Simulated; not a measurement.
# Pd2Os4, r2SCAN: a self-consistent calculation at fixed positions

Program: an electronic-structure code (development build), plane waves with its own PAW datasets. The cell is a known structure type with other elements put in, at an estimated volume. It was generated, and needn't be a real material.

## Input

Lengths are in Å, energies in eV and positions fractional. Keys for the starting density, mixing and convergence are left out.

```yaml
crystal:
  lattice:
    - [0.0, 3.33847952, 3.33847952]
    - [3.33847952, 0.0, 3.33847952]
    - [3.33847952, 3.33847952, 0.0]
  atoms:
    - { symbol: Pd, position: [0.0, 0.0, 0.0], spin: 1.0 }
    - { symbol: Pd, position: [0.25, 0.25, 0.25], spin: -1.0 }
    - { symbol: Os, position: [0.625, 0.625, 0.625], spin: 2.0 }
    - { symbol: Os, position: [0.125, 0.625, 0.625], spin: -2.0 }
    - { symbol: Os, position: [0.625, 0.625, 0.125], spin: 2.0 }
    - { symbol: Os, position: [0.625, 0.125, 0.625], spin: -2.0 }
kpoints:
  mp_grid: { grid: [5, 5, 5], shift: [0.0, 0.0, 0.0] }
magnetization:
  spin_polarized: true
scf:
  occupations: { method: fermi_dirac, width: 0.0592 }
hamiltonian:
  pseudopotentials: { kind: paw }
  xc: r2scan
basis:
  ecutwfc: 500
```

## Result

- Free energy: -59551.8641 eV per cell, -9925.3107 eV per atom (its zero depends on the PAW datasets)
- Energy extrapolated to zero smearing: -59551.8286 eV per cell
- Valence electrons: 100
- k-points at the start of the run: 27
- Spin: collinear
- Total spin moment of the cell: about 0.0 μB

Electrons near each atom are the smooth valence density's integral over a sphere (radii in Å: Pd 1.40, Os 1.40). The spheres may overlap, only waves up to 11 Å⁻¹ are summed, and the values aren't ionic charges. The spin moments are the program's own, from other spheres that don't overlap.

| Atom | Electrons | Spin moment, μB |
|---|---|---|
| Pd 1 | 17.76 | 0.00 |
| Pd 2 | 17.76 | 0.00 |
| Os 3 | 16.21 | 0.08 |
| Os 4 | 16.21 | -0.08 |
| Os 5 | 16.21 | 0.08 |
| Os 6 | 16.21 | -0.08 |

Long-wave Fourier components of the smooth valence density, as its integral over the cell times exp(-iG·r), in electrons:

| h k l | d, Å | Re | Im |
|---|---|---|---|
| 1 1 1 | 3.855 | -2.15 | -2.15 |
| 0 0 1 | 3.855 | -2.15 | 2.15 |
| 0 1 0 | 3.855 | -2.15 | 2.15 |
| 1 0 0 | 3.855 | -2.15 | 2.15 |
| 0 1 -1 | 2.361 | 18.5 | 0.00 |
| 1 0 -1 | 2.361 | 18.5 | 0.00 |
| 1 1 2 | 2.361 | 18.5 | 0.00 |
| 1 2 1 | 2.361 | 18.5 | 0.00 |
| 1 -1 0 | 2.361 | 18.5 | 0.00 |
| 2 1 1 | 2.361 | 18.5 | 0.00 |
| 0 1 2 | 2.013 | 14.8 | 14.8 |
| 0 2 1 | 2.013 | 14.8 | 14.8 |
| 1 0 2 | 2.013 | 14.8 | 14.8 |
| 1 2 0 | 2.013 | 14.8 | 14.8 |

This state isn't known to be the ground state.
